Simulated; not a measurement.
# F8Sn4Pb, PBE: a self-consistent calculation at fixed positions

Program: an electronic-structure code (development build), plane waves with its own PAW datasets. The cell is a crystal's, with a point defect. It was generated, and needn't be a real material.

## Input

Lengths are in Å, energies in eV and positions fractional. Keys for the starting density, mixing and convergence are left out.

```yaml
crystal:
  lattice:
    - [5.254209, -0.001627, -0.055254]
    - [-0.001676, 5.337303, 0.036977]
    - [-0.093893, 0.060998, 8.935426]
  atoms:
    - { symbol: F, position: [0.488065, 0.126399, 0.984243] }
    - { symbol: F, position: [0.973445, 0.785059, 0.504795] }
    - { symbol: F, position: [0.028457, 0.358235, 0.982011] }
    - { symbol: F, position: [0.494607, 0.701832, 0.492806] }
    - { symbol: Sn, position: [0.278515, 0.022868, 0.125306] }
    - { symbol: Sn, position: [0.233785, 0.982674, 0.630037] }
    - { symbol: Sn, position: [0.720959, 0.473963, 0.867285] }
    - { symbol: Sn, position: [0.725629, 0.506094, 0.41969] }
    - { symbol: F, position: [0.365621, 0.182954, 0.374414] }
    - { symbol: F, position: [0.131325, 0.7862, 0.878872] }
    - { symbol: F, position: [0.903287, 0.314981, 0.606905] }
    - { symbol: F, position: [0.631842, 0.702373, 0.114552] }
    - { symbol: Pb, position: [0.251339, 0.490783, 0.249116] }
kpoints:
  mp_grid: { grid: [4, 4, 2], shift: [0.5, 0.0, 0.5] }
magnetization:
  spin_polarized: false
scf:
  occupations: { method: fermi_dirac }
  lower_state_search: "off"
hamiltonian:
  pseudopotentials: { kind: paw }
  xc: pbe
total_charge: -2
basis:
  ecutwfc: 420
```

## Result

- Free energy: -42451.7701 eV per cell, -3265.5208 eV per atom (its zero depends on the PAW datasets)
- Energy extrapolated to zero smearing: -42451.7073 eV per cell
- Valence electrons: 128
- k-points at the start of the run: 16
- Spin: not polarised

Electrons near each atom are the smooth valence density's integral over a sphere (radii in Å: F 0.96, Sn 1.40, Pb 1.40). The spheres may overlap, only waves up to 11 Å⁻¹ are summed, and the values aren't ionic charges.

| Atom | Electrons |
|---|---|
| F 1 | 6.86 |
| F 2 | 6.78 |
| F 3 | 6.74 |
| F 4 | 6.89 |
| Sn 5 | 12.79 |
| Sn 6 | 12.14 |
| Sn 7 | 12.16 |
| Sn 8 | 12.97 |
| F 9 | 6.77 |
| F 10 | 6.65 |
| F 11 | 6.70 |
| F 12 | 6.66 |
| Pb 13 | 12.35 |

Long-wave Fourier components of the smooth valence density, as its integral over the cell times exp(-iG·r), in electrons:

| h k l | d, Å | Re | Im |
|---|---|---|---|
| 0 0 1 | 8.933 | -2.29 | -8.38 |
| 0 1 0 | 5.337 | -11.6 | 1.14 |
| 1 0 0 | 5.253 | -3.77 | -13.2 |
| 0 1 1 | 4.610 | 2.49 | 0.03 |
| 1 0 -1 | 4.571 | 8.81 | -18.2 |
| 0 1 -1 | 4.554 | 3.84 | -14.1 |
| 1 0 1 | 4.487 | -14.9 | 9.66 |
| 0 0 2 | 4.467 | 20.6 | 1.27 |
| 1 -1 0 | 3.745 | -1.35 | -32.6 |
| 1 1 0 | 3.743 | -6.18 | -33.5 |
| 1 -1 -1 | 3.484 | -18.4 | 14.1 |
| 1 1 -1 | 3.459 | -18.4 | -11.1 |
| 0 1 2 | 3.449 | 5.75 | -23.7 |
| 1 1 1 | 3.446 | 1.18 | 18.0 |

This state isn't known to be the ground state.
